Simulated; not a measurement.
# Fe4Ge4Ho2, r2SCAN +U: a self-consistent calculation at fixed positions

Program: an electronic-structure code (development build), plane waves with its own PAW datasets. The cell is a known structure type with other elements put in, at an estimated volume. It was generated, and needn't be a real material.

## Input

Lengths are in Å, energies in eV and positions fractional. Keys for the starting density, mixing and convergence are left out.

```yaml
crystal:
  lattice:
    - [4.71854, 2.91662, 0.0]
    - [4.71854, -2.91662, 0.0]
    - [-0.059578, -2.91662, -6.198393]
  atoms:
    - { symbol: Fe, position: [0.522, 0.5345, 0.8001] }
    - { symbol: Fe, position: [0.1654, 0.2781, 0.6999] }
    - { symbol: Fe, position: [0.478, 0.4655, 0.1999] }
    - { symbol: Fe, position: [0.8346, 0.7219, 0.3001] }
    - { symbol: Ge, position: [0.475, 0.845, 0.978] }
    - { symbol: Ge, position: [0.677, 0.503, 0.522] }
    - { symbol: Ge, position: [0.525, 0.155, 0.022] }
    - { symbol: Ge, position: [0.323, 0.497, 0.478] }
    - { symbol: Ho, position: [0.8697, 0.8803, 0.75] }
    - { symbol: Ho, position: [0.1303, 0.1197, 0.25] }
kpoints:
  mp_grid: { grid: [4, 4, 3], shift: [0.5, 0.0, 0.0] }
magnetization:
  spin_polarized: false
scf:
  occupations: { method: methfessel_paxton, width: 0.0687 }
hamiltonian:
  pseudopotentials: { kind: paw }
  xc: r2scan
  hubbard:
    projectors: all-electron-ortho-atomic
    sites:
      - { species: Fe, l: d, u: 2.08, j: 0.73 }
      - { species: Ho, l: f, u: 5.32, j: 0.68 }
basis:
  ecutwfc: 500
```

## Result

- Free energy: -57796.3346 eV per cell, -5779.6335 eV per atom (its zero depends on the PAW datasets)
- Energy extrapolated to zero smearing: -57796.3355 eV per cell
- Valence electrons: 162
- k-points at the start of the run: 24 (the crystal's symmetry wasn't imposed)
- Spin: not polarised

Electrons near each atom are the smooth valence density's integral over a sphere (radii in Å: Fe 1.40, Ge 1.40, Ho 1.40). The spheres may overlap, only waves up to 11 Å⁻¹ are summed, and the values aren't ionic charges.

| Atom | Electrons |
|---|---|
| Fe 1 | 16.05 |
| Fe 2 | 16.05 |
| Fe 3 | 16.05 |
| Fe 4 | 16.05 |
| Ge 5 | 14.11 |
| Ge 6 | 14.12 |
| Ge 7 | 14.11 |
| Ge 8 | 14.12 |
| Ho 9 | 18.76 |
| Ho 10 | 18.76 |

Eigenvalues of the Hubbard occupation matrices (for one spin):

- Fe 1 3d: 0.60 0.65 0.69 0.77 0.84
- Fe 2 3d: 0.60 0.65 0.69 0.77 0.84
- Fe 3 3d: 0.60 0.65 0.69 0.77 0.84
- Fe 4 3d: 0.60 0.65 0.69 0.77 0.84
- Ho 9 4f: 0.01 0.19 1.00 1.00 1.00 1.00 1.00
- Ho 10 4f: 0.01 0.19 1.00 1.00 1.00 1.00 1.00

Long-wave Fourier components of the smooth valence density, as its integral over the cell times exp(-iG·r), in electrons:

| h k l | d, Å | Re | Im |
|---|---|---|---|
| 0 1 0 | 4.615 | -17.5 | 0.00 |
| 1 0 -1 | 4.615 | -17.5 | 0.00 |
| 0 1 1 | 4.598 | 23.9 | 0.00 |
| 1 0 0 | 4.598 | -23.9 | 0.00 |
| 1 1 -1 | 3.772 | 4.89 | 0.00 |
| 1 1 1 | 3.737 | -11.6 | 0.00 |
| 0 1 -1 | 3.183 | 29.1 | 0.00 |
| 1 0 -2 | 3.183 | -29.1 | 0.00 |
| 0 1 2 | 3.167 | -27.9 | 0.00 |
| 1 0 1 | 3.167 | -27.9 | 0.00 |
| 0 0 2 | 3.099 | -27.5 | 0.00 |
| 1 -1 -1 | 2.917 | -3.02 | 0.00 |
| 1 2 0 | 2.707 | -37.2 | 0.00 |
| 2 1 -1 | 2.707 | 37.2 | 0.00 |

This state isn't known to be the ground state.
